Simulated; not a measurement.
# C5NSSiH13, r2SCAN: a self-consistent calculation at fixed positions

Program: an electronic-structure code (development build), plane waves with its own PAW datasets. The system is an isolated atom, molecule or cluster in a periodic box.

## Input

Lengths are in Å, energies in eV and positions fractional. Keys for the starting density, mixing and convergence are left out.

```yaml
crystal:
  lattice:
    - [12.004954, 0.0, 0.0]
    - [0.0, 13.439618, 0.0]
    - [0.0, 0.0, 15.752881]
  atoms:
    - { symbol: C, position: [0.53949664, 0.605182337, 0.302216033] }
    - { symbol: C, position: [0.473237729, 0.636584701, 0.379218155] }
    - { symbol: C, position: [0.518967615, 0.622794519, 0.454983402] }
    - { symbol: "N", position: [0.628547986, 0.574463886, 0.46326627] }
    - { symbol: C, position: [0.451069289, 0.643149431, 0.531042943] }
    - { symbol: S, position: [0.353020816, 0.550293915, 0.56180174] }
    - { symbol: Si, position: [0.478019967, 0.453265313, 0.610615465] }
    - { symbol: C, position: [0.418443553, 0.363594904, 0.695332157] }
    - { symbol: H, position: [0.622501075, 0.647997667, 0.30208074] }
    - { symbol: H, position: [0.496694446, 0.633369593, 0.248774242] }
    - { symbol: H, position: [0.55512899, 0.53138152, 0.301191614] }
    - { symbol: H, position: [0.390923906, 0.674134636, 0.374394386] }
    - { symbol: H, position: [0.661235768, 0.59450201, 0.523366318] }
    - { symbol: H, position: [0.673558854, 0.617919868, 0.425706603] }
    - { symbol: H, position: [0.499647099, 0.663873818, 0.586947079] }
    - { symbol: H, position: [0.399244019, 0.708406071, 0.522844398] }
    - { symbol: H, position: [0.56365202, 0.503481419, 0.642064219] }
    - { symbol: H, position: [0.522892027, 0.379975599, 0.539924814] }
    - { symbol: H, position: [0.326441146, 0.353336336, 0.683667804] }
    - { symbol: H, position: [0.429761753, 0.391077193, 0.751225758] }
    - { symbol: H, position: [0.459116204, 0.291593929, 0.691435586] }
kpoints:
  mp_grid: { grid: [1, 1, 1], shift: [0.0, 0.0, 0.0] }
magnetization:
  spin_polarized: false
scf:
  occupations: { method: fixed }
  lower_state_search: "off"
hamiltonian:
  pseudopotentials: { kind: paw }
  xc: r2scan
basis:
  ecutwfc: 500
```

## Result

- Free energy: -3396.0743 eV per cell, -161.7178 eV per atom (its zero depends on the PAW datasets)
- Valence electrons: 48
- k-points at the start of the run: 1
- Spin: not polarised

Electrons near each atom are the smooth valence density's integral over a sphere (radii in Å: C 1.06, N 1.02, S 1.32, Si 1.40, H 0.66). The spheres may overlap, only waves up to 11 Å⁻¹ are summed, and the values aren't ionic charges.

| Atom | Electrons |
|---|---|
| C 1 | 4.72 |
| C 2 | 4.66 |
| C 3 | 4.80 |
| N 4 | 5.43 |
| C 5 | 4.66 |
| S 6 | 5.66 |
| Si 7 | 4.16 |
| C 8 | 4.60 |
| H 9 | 0.81 |
| H 10 | 0.93 |
| H 11 | 0.98 |
| H 12 | 0.85 |
| H 13 | 0.90 |
| H 14 | 1.02 |
| H 15 | 0.88 |
| H 16 | 0.89 |
| H 17 | 0.84 |
| H 18 | 0.69 |
| H 19 | 0.82 |
| H 20 | 1.05 |
| H 21 | 0.87 |

Long-wave Fourier components of the smooth valence density, as its integral over the cell times exp(-iG·r), in electrons:

| h k l | d, Å | Re | Im |
|---|---|---|---|
| 0 0 1 | 15.753 | -33.5 | 1.05 |
| 0 1 0 | 13.440 | -35.1 | 13.5 |
| 1 0 0 | 12.005 | -39.1 | -3.46 |
| 0 1 1 | 10.224 | 36.6 | -13.3 |
| 0 1 -1 | 10.224 | 13.1 | -11.7 |
| 1 0 1 | 9.548 | 34.0 | 1.86 |
| 1 0 -1 | 9.548 | 19.4 | 1.74 |
| 1 1 0 | 8.953 | 25.4 | -9.45 |
| 1 -1 0 | 8.953 | 30.9 | 12.9 |
| 0 0 2 | 7.876 | 8.28 | -1.86 |
| 1 1 1 | 7.784 | -34.6 | 8.54 |
| 1 1 -1 | 7.784 | -3.20 | 10.0 |
| 1 -1 1 | 7.784 | -15.1 | -10.4 |
| 1 -1 -1 | 7.784 | -24.7 | -11.5 |

This state isn't known to be the ground state.
